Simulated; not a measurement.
# AgAs, r2SCAN: a self-consistent calculation at fixed positions

Program: an electronic-structure code (development build), plane waves with its own PAW datasets. The cell is a known structure type with other elements put in, then strained and with its atoms displaced. It was generated, and needn't be a real material.

## Input

Lengths are in Å, energies in eV and positions fractional. Keys for the starting density, mixing and convergence are left out.

```yaml
crystal:
  lattice:
    - [3.589868, -0.078188, -0.076839]
    - [-0.078188, 3.586352, 0.024913]
    - [-0.076839, 0.024913, 3.662668]
  atoms:
    - { symbol: Ag, position: [0.962561, 0.008805, 0.965469] }
    - { symbol: As, position: [0.537828, 0.481473, 0.506847] }
kpoints:
  mp_grid: { grid: [5, 5, 5], shift: [0.5, 0.5, 0.0] }
magnetization:
  spin_polarized: false
scf:
  occupations: { method: gaussian, width: 0.0216 }
  lower_state_search: "off"
hamiltonian:
  pseudopotentials: { kind: paw }
  xc: r2scan
basis:
  ecutwfc: 500
```

## Result

- Free energy: -12467.3782 eV per cell, -6233.6891 eV per atom (its zero depends on the PAW datasets)
- Energy extrapolated to zero smearing: -12467.3780 eV per cell
- Valence electrons: 34
- k-points at the start of the run: 63
- Spin: not polarised

Electrons near each atom are the smooth valence density's integral over a sphere (radii in Å: Ag 1.40, As 1.40). The spheres may overlap, only waves up to 11 Å⁻¹ are summed, and the values aren't ionic charges.

| Atom | Electrons |
|---|---|
| Ag 1 | 17.85 |
| As 2 | 13.64 |

Long-wave Fourier components of the smooth valence density, as its integral over the cell times exp(-iG·r), in electrons:

| h k l | d, Å | Re | Im |
|---|---|---|---|
| 0 0 1 | 3.660 | 2.75 | 3.57 |
| 1 0 0 | 3.585 | 2.93 | 5.93 |
| 0 1 0 | 3.584 | 3.07 | -2.08 |
| 1 0 -1 | 2.616 | 20.2 | -1.53 |
| 1 -1 0 | 2.591 | 19.2 | 0.14 |
| 0 1 1 | 2.576 | 19.9 | 2.46 |
| 0 1 -1 | 2.545 | 19.3 | -1.59 |
| 1 0 1 | 2.509 | 18.2 | 2.38 |
| 1 1 0 | 2.482 | 19.2 | 0.90 |
| 1 -1 -1 | 2.155 | 1.95 | 3.02 |
| 1 -1 1 | 2.077 | 0.93 | 7.14 |
| 1 1 -1 | 2.074 | 1.48 | 0.25 |
| 1 1 1 | 2.035 | 0.82 | 4.50 |
| 0 0 2 | 1.830 | 13.2 | 2.55 |

This state isn't known to be the ground state.
